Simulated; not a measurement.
# RbNF3, r2SCAN: a self-consistent calculation at fixed positions

Program: an electronic-structure code (development build), plane waves with its own PAW datasets. The cell is a known structure type with other elements put in, at an estimated volume. It was generated, and needn't be a real material.

## Input

Lengths are in Å, energies in eV and positions fractional. Keys for the starting density, mixing and convergence are left out.

```yaml
crystal:
  lattice:
    - [2.938462, 1.696527, 3.220425]
    - [-2.938462, 1.696527, 3.220425]
    - [0.0, -3.393043, 3.220425]
  atoms:
    - { symbol: Rb, position: [0.5, 0.5, 0.5] }
    - { symbol: "N", position: [0.0617, 0.0616, 0.0617] }
    - { symbol: F, position: [0.9313, 0.9314, 0.3256] }
    - { symbol: F, position: [0.3256, 0.9313, 0.9314] }
    - { symbol: F, position: [0.9314, 0.3256, 0.9313] }
kpoints:
  mp_grid: { grid: [4, 4, 4], shift: [0.5, 0.5, 0.5] }
magnetization:
  spin_polarized: false
scf:
  occupations: { method: fermi_dirac }
  lower_state_search: "off"
hamiltonian:
  pseudopotentials: { kind: paw }
  xc: r2scan
basis:
  ecutwfc: 500
```

## Result

- Free energy: -6083.0204 eV per cell, -1216.6041 eV per atom (its zero depends on the PAW datasets)
- Energy extrapolated to zero smearing: -6082.9769 eV per cell
- Valence electrons: 35
- k-points at the start of the run: 32
- Spin: not polarised

Electrons near each atom are the smooth valence density's integral over a sphere (radii in Å: Rb 1.40, N 1.02, F 0.96). The spheres may overlap, only waves up to 11 Å⁻¹ are summed, and the values aren't ionic charges.

| Atom | Electrons |
|---|---|
| Rb 1 | 7.44 |
| N 2 | 6.19 |
| F 3 | 6.90 |
| F 4 | 6.90 |
| F 5 | 6.90 |

Long-wave Fourier components of the smooth valence density, as its integral over the cell times exp(-iG·r), in electrons:

| h k l | d, Å | Re | Im |
|---|---|---|---|
| 0 1 0 | 4.503 | 6.20 | -1.79 |
| 1 0 0 | 4.503 | 6.20 | -1.79 |
| 0 0 1 | 4.503 | 6.20 | -1.79 |
| 1 1 0 | 3.504 | 10.7 | -9.56 |
| 0 1 1 | 3.504 | 10.7 | -9.56 |
| 1 0 1 | 3.504 | 10.7 | -9.56 |
| 1 1 1 | 3.220 | 2.96 | -18.3 |
| 0 1 -1 | 2.938 | 4.12 | 0.01 |
| 1 0 -1 | 2.938 | 4.13 | -0.01 |
| 1 -1 0 | 2.938 | 4.12 | 0.00 |
| 1 1 -1 | 2.461 | -9.66 | -8.47 |
| 1 -1 1 | 2.461 | -9.66 | -8.47 |
| 1 -1 -1 | 2.461 | -9.66 | 8.47 |
| 0 2 0 | 2.252 | 7.41 | 8.77 |

This state isn't known to be the ground state.
